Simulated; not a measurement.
# Cd2Ca2, LDA with spin-orbit coupling: a self-consistent calculation at fixed positions

Program: an electronic-structure code (development build), plane waves with its own PAW datasets. The cell is a known structure type with other elements put in, at an estimated volume. It was generated, and needn't be a real material.

## Input

Lengths are in Å, energies in eV and positions fractional. Keys for the starting density, mixing and convergence are left out.

```yaml
crystal:
  lattice:
    - [4.237742, 0.0, 0.0]
    - [2.118871, -5.961921, 0.0]
    - [0.0, 0.0, -4.829779]
  atoms:
    - { symbol: Cd, position: [0.425, 0.15, 0.0] }
    - { symbol: Cd, position: [0.575, 0.85, 0.5] }
    - { symbol: Ca, position: [0.165, 0.67, 0.0] }
    - { symbol: Ca, position: [0.835, 0.33, 0.5] }
kpoints:
  mp_grid: { grid: [5, 3, 4], shift: [0.0, 0.0, 0.0] }
magnetization:
  noncollinear: true
  spin_orbit: true
scf:
  occupations: { method: fermi_dirac }
hamiltonian:
  pseudopotentials: { kind: paw_fr }
  xc: lda
basis:
  ecutwfc: 420
```

## Result

- Free energy: -19787.3631 eV per cell, -4946.8408 eV per atom (its zero depends on the PAW datasets)
- Energy extrapolated to zero smearing: -19787.3173 eV per cell
- Valence electrons: 60
- k-points at the start of the run: 24
- Spin: spinor wavefunctions, with every site's spin moment under 0.01 μB

Electrons near each atom are the smooth valence density's integral over a sphere (radii in Å: Cd 1.40, Ca 1.40). The spheres may overlap, only waves up to 11 Å⁻¹ are summed, and the values aren't ionic charges.

| Atom | Electrons |
|---|---|
| Cd 1 | 18.76 |
| Cd 2 | 18.76 |
| Ca 3 | 8.37 |
| Ca 4 | 8.37 |

Long-wave Fourier components of the smooth valence density, as the integral over the cell of the density times exp(-iG·r), in electrons:

| h k l | d, Å | Re | Im |
|---|---|---|---|
| 0 1 0 | 5.962 | 13.1 | 0.00 |
| 1 0 0 | 3.993 | -21.2 | 0.00 |
| 1 1 0 | 3.993 | -21.2 | 0.00 |
| 0 1 1 | 3.753 | 0.00 | -13.4 |
| 0 1 -1 | 3.753 | 0.00 | -13.4 |
| 1 0 1 | 3.078 | 0.00 | -22.2 |
| 1 0 -1 | 3.078 | 0.00 | -22.2 |
| 1 1 1 | 3.078 | 0.00 | 22.2 |
| 1 1 -1 | 3.078 | 0.00 | 22.2 |
| 0 2 0 | 2.981 | -14.3 | 0.00 |
| 1 2 0 | 2.899 | -14.8 | 0.00 |
| 1 -1 0 | 2.899 | -14.8 | 0.00 |
| 0 2 1 | 2.537 | 0.00 | -30.4 |
| 0 2 -1 | 2.537 | 0.00 | -30.4 |

This state isn't known to be the ground state.
